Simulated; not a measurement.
# H2S2O8, a composed functional: a self-consistent calculation at fixed positions

Program: an electronic-structure code (development build), plane waves with its own PAW datasets. The cell is a known structure type with other elements put in, at an estimated volume. It was generated, and needn't be a real material.

## Input

Lengths are in Å, energies in eV and positions fractional. Keys for the starting density, mixing and convergence are left out.

```yaml
crystal:
  lattice:
    - [2.450423, 3.73238, 0.0]
    - [2.450423, -3.73238, 0.0]
    - [0.0, 0.0, -6.153012]
  atoms:
    - { symbol: H, position: [0.0, 0.0, 0.0] }
    - { symbol: H, position: [0.0, 0.0, 0.5] }
    - { symbol: S, position: [0.37, 0.63, 0.75] }
    - { symbol: S, position: [0.63, 0.37, 0.25] }
    - { symbol: O, position: [0.25, 0.75, 0.94] }
    - { symbol: O, position: [0.75, 0.25, 0.44] }
    - { symbol: O, position: [0.75, 0.25, 0.06] }
    - { symbol: O, position: [0.25, 0.75, 0.56] }
    - { symbol: O, position: [0.72, 0.78, 0.75] }
    - { symbol: O, position: [0.28, 0.22, 0.25] }
    - { symbol: O, position: [0.78, 0.72, 0.25] }
    - { symbol: O, position: [0.22, 0.28, 0.75] }
kpoints:
  mp_grid: { grid: [5, 5, 3], shift: [0.0, 0.0, 0.5] }
magnetization:
  spin_polarized: false
scf:
  occupations: { method: fermi_dirac }
  lower_state_search: "off"
hamiltonian:
  pseudopotentials: { kind: paw }
  xc: { exchange: r2scan, correlation: pbesol }
basis:
  ecutwfc: 500
```

## Result

- Free energy: -6391.0537 eV per cell, -532.5878 eV per atom (its zero depends on the PAW datasets)
- Energy extrapolated to zero smearing: -6390.9265 eV per cell
- Valence electrons: 62
- k-points at the start of the run: 18
- Spin: not polarised

Electrons near each atom are the smooth valence density's integral over a sphere (radii in Å: H 0.66, S 1.32, O 0.95). The spheres may overlap, only waves up to 11 Å⁻¹ are summed, and the values aren't ionic charges.

| Atom | Electrons |
|---|---|
| H 1 | 0.24 |
| H 2 | 0.24 |
| S 3 | 10.62 |
| S 4 | 10.62 |
| O 5 | 5.87 |
| O 6 | 5.87 |
| O 7 | 5.87 |
| O 8 | 5.87 |
| O 9 | 5.97 |
| O 10 | 5.97 |
| O 11 | 5.97 |
| O 12 | 5.97 |

Long-wave Fourier components of the smooth valence density, as its integral over the cell times exp(-iG·r), in electrons:

| h k l | d, Å | Re | Im |
|---|---|---|---|
| 1 0 0 | 4.097 | -3.56 | 0.00 |
| 0 1 0 | 4.097 | -3.56 | 0.00 |
| 1 -1 0 | 3.732 | -0.89 | 0.00 |
| 1 0 1 | 3.410 | 10.9 | 0.00 |
| 1 0 -1 | 3.410 | -10.9 | 0.00 |
| 0 1 1 | 3.410 | -10.9 | 0.00 |
| 0 1 -1 | 3.410 | 10.9 | 0.00 |
| 1 -1 1 | 3.191 | -11.6 | 0.00 |
| 1 -1 -1 | 3.191 | 11.6 | 0.00 |
| 0 0 2 | 3.076 | -8.94 | 0.00 |
| 0 1 2 | 2.460 | 2.59 | 0.00 |
| 0 1 -2 | 2.460 | 2.59 | 0.00 |
| 1 0 2 | 2.460 | 2.59 | 0.00 |
| 1 0 -2 | 2.460 | 2.59 | 0.00 |

This state isn't known to be the ground state.
